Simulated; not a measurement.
# Co2O6Sr2, r2SCAN: a self-consistent calculation at fixed positions

Program: an electronic-structure code (development build), plane waves with its own PAW datasets. The cell is a known structure type with other elements put in, at an estimated volume. It was generated, and needn't be a real material.

## Input

Lengths are in Å, energies in eV and positions fractional. Keys for the starting density, mixing and convergence are left out.

```yaml
crystal:
  lattice:
    - [0.0, 3.84102475, 3.84102475]
    - [3.84102475, 0.0, 3.84102475]
    - [3.84102475, 3.84102475, 0.0]
  atoms:
    - { symbol: Co, position: [0.0, 0.0, 0.0], spin: 5.0 }
    - { symbol: Co, position: [0.5, 0.5, 0.5], spin: 5.0 }
    - { symbol: O, position: [0.75, 0.25, 0.25] }
    - { symbol: O, position: [0.25, 0.75, 0.75] }
    - { symbol: O, position: [0.25, 0.75, 0.25] }
    - { symbol: O, position: [0.75, 0.25, 0.75] }
    - { symbol: O, position: [0.25, 0.25, 0.75] }
    - { symbol: O, position: [0.75, 0.75, 0.25] }
    - { symbol: Sr, position: [0.25, 0.25, 0.25] }
    - { symbol: Sr, position: [0.75, 0.75, 0.75] }
kpoints:
  mp_grid: { grid: [4, 4, 4], shift: [0.0, 0.0, 0.0] }
magnetization:
  spin_polarized: true
scf:
  occupations: { method: fermi_dirac }
hamiltonian:
  pseudopotentials: { kind: paw }
  xc: r2scan
basis:
  ecutwfc: 500
```

## Result

- Free energy: -20788.7382 eV per cell, -2078.8738 eV per atom (its zero depends on the PAW datasets)
- Energy extrapolated to zero smearing: -20788.6553 eV per cell
- Valence electrons: 90
- k-points at the start of the run: 36 (the crystal's symmetry wasn't imposed)
- Spin: collinear
- Total spin moment of the cell: about 5.5 μB

Electrons near each atom are the smooth valence density's integral over a sphere (radii in Å: Co 1.39, O 0.95, Sr 1.40). The spheres may overlap, only waves up to 11 Å⁻¹ are summed, and the values aren't ionic charges. The spin moments are the program's own, from other spheres that don't overlap.

| Atom | Electrons | Spin moment, μB |
|---|---|---|
| Co 1 | 17.57 | 2.14 |
| Co 2 | 17.57 | 2.14 |
| O 3 | 5.68 | 0.14 |
| O 4 | 5.68 | 0.14 |
| O 5 | 5.68 | 0.14 |
| O 6 | 5.68 | 0.14 |
| O 7 | 5.68 | 0.14 |
| O 8 | 5.68 | 0.14 |
| Sr 9 | 7.99 | 0.01 |
| Sr 10 | 7.99 | 0.01 |

Long-wave Fourier components of the smooth valence density, as its integral over the cell times exp(-iG·r), in electrons:

| h k l | d, Å | Re | Im |
|---|---|---|---|
| 0 1 1 | 3.841 | 25.5 | 0.00 |
| 1 0 1 | 3.841 | 25.5 | 0.00 |
| 1 1 0 | 3.841 | 25.5 | 0.00 |
| 1 2 1 | 2.716 | 23.1 | 0.00 |
| 2 1 1 | 2.716 | 23.1 | 0.00 |
| 0 1 -1 | 2.716 | 23.1 | 0.00 |
| 1 0 -1 | 2.716 | 23.1 | 0.00 |
| 1 1 2 | 2.716 | 23.1 | 0.00 |
| 1 -1 0 | 2.716 | 23.1 | 0.00 |
| 0 1 2 | 2.316 | -0.03 | 0.00 |
| 0 2 1 | 2.316 | 0.03 | 0.00 |
| 1 0 2 | 2.316 | -0.03 | 0.00 |
| 1 2 2 | 2.316 | -0.03 | 0.00 |
| 1 -1 1 | 2.316 | 0.03 | 0.00 |

This state isn't known to be the ground state.
